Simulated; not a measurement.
# Tl3Sm3Sc2Cl2O2, r2SCAN +U: a self-consistent calculation at fixed positions

Program: an electronic-structure code (development build), plane waves with its own PAW datasets. The cell is a stack of two films. It was generated, and needn't be a real material.

## Input

Lengths are in Å, energies in eV and positions fractional. Keys for the starting density, mixing and convergence are left out.

```yaml
crystal:
  lattice:
    - [3.923553, 7.3e-05, -0.00239]
    - [6.9e-05, 3.703649, -0.010409]
    - [-0.012693, -0.0585, 20.786519]
  atoms:
    - { symbol: Tl, position: [0.417296, 0.569078, 0.136698] }
    - { symbol: Tl, position: [0.38733, 0.626084, 0.338995] }
    - { symbol: Tl, position: [0.379287, 0.55962, 0.525655] }
    - { symbol: Sm, position: [0.860144, 0.119356, 0.040667] }
    - { symbol: Sm, position: [0.87688, 0.102838, 0.239032] }
    - { symbol: Sm, position: [0.843598, 0.116425, 0.41761] }
    - { symbol: Sc, position: [0.422151, 0.081422, 0.647763] }
    - { symbol: Sc, position: [0.88059, 0.614635, 0.939444] }
    - { symbol: Cl, position: [0.411483, 0.63228, 0.72352] }
    - { symbol: Cl, position: [0.912102, 0.095367, 0.863416] }
    - { symbol: O, position: [0.384252, 0.613341, 0.967094] }
    - { symbol: O, position: [0.975242, 0.099407, 0.623882] }
kpoints:
  mp_grid: { grid: [5, 5, 1], shift: [0.0, 0.0, 0.0] }
magnetization:
  spin_polarized: false
scf:
  occupations: { method: fermi_dirac }
hamiltonian:
  pseudopotentials: { kind: paw }
  xc: r2scan
  hubbard:
    projectors: all-electron-ortho-atomic
    sites: [{ species: Sm, l: f, u_eff: 6.69 }]
basis:
  ecutwfc: 500
```

## Result

- Free energy: -66728.8746 eV per cell, -5560.7395 eV per atom (its zero depends on the PAW datasets)
- Energy extrapolated to zero smearing: -66728.7695 eV per cell
- Valence electrons: 135
- k-points at the start of the run: 13
- Spin: not polarised

Electrons near each atom are the smooth valence density's integral over a sphere (radii in Å: Tl 1.40, Sm 1.40, Sc 1.40, Cl 1.28, O 0.95). The spheres may overlap, only waves up to 11 Å⁻¹ are summed, and the values aren't ionic charges.

| Atom | Electrons |
|---|---|
| Tl 1 | 11.40 |
| Tl 2 | 11.47 |
| Tl 3 | 11.28 |
| Sm 4 | 13.91 |
| Sm 5 | 13.81 |
| Sm 6 | 13.87 |
| Sc 7 | 10.05 |
| Sc 8 | 9.96 |
| Cl 9 | 6.31 |
| Cl 10 | 6.27 |
| O 11 | 5.65 |
| O 12 | 5.68 |

Eigenvalues of the Hubbard occupation matrices (for one spin):

- Sm 4 4f: 0.00 0.00 0.00 0.00 0.97 0.98 0.99
- Sm 5 4f: 0.00 0.00 0.00 0.00 0.97 0.99 0.99
- Sm 6 4f: 0.00 0.00 0.00 0.00 0.97 0.98 0.98

Long-wave Fourier components of the smooth valence density, as its integral over the cell times exp(-iG·r), in electrons:

| h k l | d, Å | Re | Im |
|---|---|---|---|
| 0 0 1 | 20.786 | 0.09 | -15.8 |
| 0 0 2 | 10.393 | 13.0 | -3.42 |
| 0 0 3 | 6.929 | 18.0 | 5.43 |
| 0 0 4 | 5.197 | -5.17 | 11.6 |
| 0 0 5 | 4.157 | 2.37 | -4.29 |
| 1 0 0 | 3.924 | 0.17 | 7.76 |
| 1 0 -1 | 3.856 | 3.17 | 15.1 |
| 1 0 1 | 3.855 | 20.1 | 8.58 |
| 0 1 0 | 3.704 | 4.09 | -5.23 |
| 1 0 -2 | 3.672 | 15.8 | -7.08 |
| 1 0 2 | 3.669 | -6.34 | 17.3 |
| 0 1 -1 | 3.650 | -2.71 | 4.14 |
| 0 1 1 | 3.643 | -8.82 | 5.26 |
| 0 1 -2 | 3.495 | -1.38 | 5.42 |

This state isn't known to be the ground state.
